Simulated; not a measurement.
# Mo2F8Cl2Fe2, r2SCAN: a self-consistent calculation at fixed positions

Program: an electronic-structure code (development build), plane waves with its own PAW datasets. The cell is a known structure type with other elements put in, at an estimated volume. It was generated, and needn't be a real material.

## Input

Lengths are in Å, energies in eV and positions fractional. Keys for the starting density, mixing and convergence are left out.

```yaml
crystal:
  lattice:
    - [6.935987, 0.0, 0.0]
    - [0.0, 6.935987, 0.0]
    - [0.0, 0.0, 5.279833]
  atoms:
    - { symbol: Mo, position: [0.75, 0.25, 0.0] }
    - { symbol: Mo, position: [0.25, 0.75, 0.0] }
    - { symbol: F, position: [0.25, 0.9608, 0.2067] }
    - { symbol: F, position: [0.5392, 0.25, 0.2067] }
    - { symbol: F, position: [0.25, 0.5392, 0.2067] }
    - { symbol: F, position: [0.9608, 0.25, 0.2067] }
    - { symbol: F, position: [0.75, 0.0392, 0.7933] }
    - { symbol: F, position: [0.0392, 0.75, 0.7933] }
    - { symbol: F, position: [0.75, 0.4608, 0.7933] }
    - { symbol: F, position: [0.4608, 0.75, 0.7933] }
    - { symbol: Cl, position: [0.25, 0.25, 0.7091] }
    - { symbol: Cl, position: [0.75, 0.75, 0.2909] }
    - { symbol: Fe, position: [0.25, 0.25, 0.2704] }
    - { symbol: Fe, position: [0.75, 0.75, 0.7296] }
kpoints:
  mp_grid: { grid: [3, 3, 4], shift: [0.0, 0.0, 0.5] }
magnetization:
  spin_polarized: false
scf:
  occupations: { method: gaussian, width: 0.2374 }
  lower_state_search: "off"
hamiltonian:
  pseudopotentials: { kind: paw }
  xc: r2scan
basis:
  ecutwfc: 500
```

## Result

- Free energy: -27546.6939 eV per cell, -1967.6210 eV per atom (its zero depends on the PAW datasets)
- Energy extrapolated to zero smearing: -27546.3991 eV per cell
- Valence electrons: 130
- k-points at the start of the run: 6
- Spin: not polarised

Electrons near each atom are the smooth valence density's integral over a sphere (radii in Å: Mo 1.40, F 0.96, Cl 1.28, Fe 1.40). The spheres may overlap, only waves up to 11 Å⁻¹ are summed, and the values aren't ionic charges.

| Atom | Electrons |
|---|---|
| Mo 1 | 13.77 |
| Mo 2 | 13.77 |
| F 3 | 6.82 |
| F 4 | 6.82 |
| F 5 | 6.82 |
| F 6 | 6.82 |
| F 7 | 6.82 |
| F 8 | 6.82 |
| F 9 | 6.82 |
| F 10 | 6.82 |
| Cl 11 | 6.22 |
| Cl 12 | 6.22 |
| Fe 13 | 15.52 |
| Fe 14 | 15.52 |

Long-wave Fourier components of the smooth valence density, as its integral over the cell times exp(-iG·r), in electrons:

| h k l | d, Å | Re | Im |
|---|---|---|---|
| 0 0 1 | 5.280 | 29.2 | 0.00 |
| 1 1 0 | 4.904 | -4.75 | 0.00 |
| 1 -1 0 | 4.904 | 4.75 | 0.00 |
| 0 1 1 | 4.201 | -34.3 | 0.00 |
| 0 1 -1 | 4.201 | 34.3 | 0.00 |
| 1 0 1 | 4.201 | -34.3 | 0.00 |
| 1 0 -1 | 4.201 | 34.3 | 0.00 |
| 1 1 1 | 3.593 | 26.3 | 0.00 |
| 1 1 -1 | 3.593 | 26.3 | 0.00 |
| 1 -1 1 | 3.593 | -26.3 | 0.00 |
| 1 -1 -1 | 3.593 | -26.3 | 0.00 |
| 0 2 0 | 3.468 | -52.8 | 0.00 |
| 2 0 0 | 3.468 | -52.8 | 0.00 |
| 0 2 1 | 2.899 | -10.9 | 0.00 |

This state isn't known to be the ground state.
